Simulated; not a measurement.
# C2GeOH5F3, PBE: a self-consistent calculation at fixed positions

Program: an electronic-structure code (development build), plane waves with its own PAW datasets. The system is an isolated atom, molecule or cluster in a periodic box.

## Input

Lengths are in Å, energies in eV and positions fractional. Keys for the starting density, mixing and convergence are left out.

```yaml
crystal:
  lattice:
    - [13.343705, 0.0, 0.0]
    - [0.0, 13.22365, 0.0]
    - [0.0, 0.0, 13.792683]
  atoms:
    - { symbol: C, position: [0.575863049, 0.550724587, 0.515313004] }
    - { symbol: C, position: [0.552084425, 0.527440757, 0.617901856] }
    - { symbol: Ge, position: [0.492731367, 0.461012361, 0.430958442] }
    - { symbol: O, position: [0.355991621, 0.462138011, 0.479658294] }
    - { symbol: H, position: [0.651622196, 0.540596172, 0.495121463] }
    - { symbol: F, position: [0.556962036, 0.648459352, 0.491864697] }
    - { symbol: F, position: [0.460531035, 0.553004607, 0.635941296] }
    - { symbol: F, position: [0.582594828, 0.443643767, 0.645767978] }
    - { symbol: H, position: [0.604407047, 0.591478412, 0.662962555] }
    - { symbol: H, position: [0.47772374, 0.499352135, 0.337037445] }
    - { symbol: H, position: [0.532446269, 0.351540648, 0.435557654] }
    - { symbol: H, position: [0.348377804, 0.523802162, 0.504749282] }
kpoints:
  mp_grid: { grid: [1, 1, 1], shift: [0.0, 0.0, 0.0] }
magnetization:
  spin_polarized: false
scf:
  occupations: { method: gaussian, width: 0.0393 }
  lower_state_search: "off"
hamiltonian:
  pseudopotentials: { kind: paw }
  xc: pbe
basis:
  ecutwfc: 420
```

## Result

- Free energy: -7864.7437 eV per cell, -655.3953 eV per atom (its zero depends on the PAW datasets)
- Energy extrapolated to zero smearing: -7864.7437 eV per cell
- Valence electrons: 54
- k-points at the start of the run: 1
- Spin: not polarised

Electrons near each atom are the smooth valence density's integral over a sphere (radii in Å: C 1.06, Ge 1.40, O 0.95, H 0.66, F 0.96). The spheres may overlap, only waves up to 11 Å⁻¹ are summed, and the values aren't ionic charges.

| Atom | Electrons |
|---|---|
| C 1 | 4.92 |
| C 2 | 6.00 |
| Ge 3 | 13.67 |
| O 4 | 5.86 |
| H 5 | 0.93 |
| F 6 | 6.85 |
| F 7 | 6.92 |
| F 8 | 6.98 |
| H 9 | 0.74 |
| H 10 | 0.78 |
| H 11 | 0.68 |
| H 12 | 1.28 |

Long-wave Fourier components of the smooth valence density, as its integral over the cell times exp(-iG·r), in electrons:

| h k l | d, Å | Re | Im |
|---|---|---|---|
| 0 0 1 | 13.793 | -44.5 | 6.46 |
| 1 0 0 | 13.344 | -47.3 | 2.35 |
| 0 1 0 | 13.224 | -47.8 | 2.66 |
| 1 0 1 | 9.590 | 35.1 | -6.60 |
| 1 0 -1 | 9.590 | 42.4 | 4.40 |
| 0 1 1 | 9.545 | 36.7 | -8.77 |
| 0 1 -1 | 9.545 | 41.4 | 3.30 |
| 1 1 0 | 9.393 | 39.2 | -3.76 |
| 1 -1 0 | 9.393 | 44.3 | 1.67 |
| 1 1 1 | 7.763 | -25.2 | 8.98 |
| 1 1 -1 | 7.763 | -36.6 | -3.60 |
| 1 -1 1 | 7.763 | -35.6 | 1.23 |
| 1 -1 -1 | 7.763 | -37.9 | -6.81 |
| 0 0 2 | 6.896 | 23.2 | -4.63 |

This state isn't known to be the ground state.
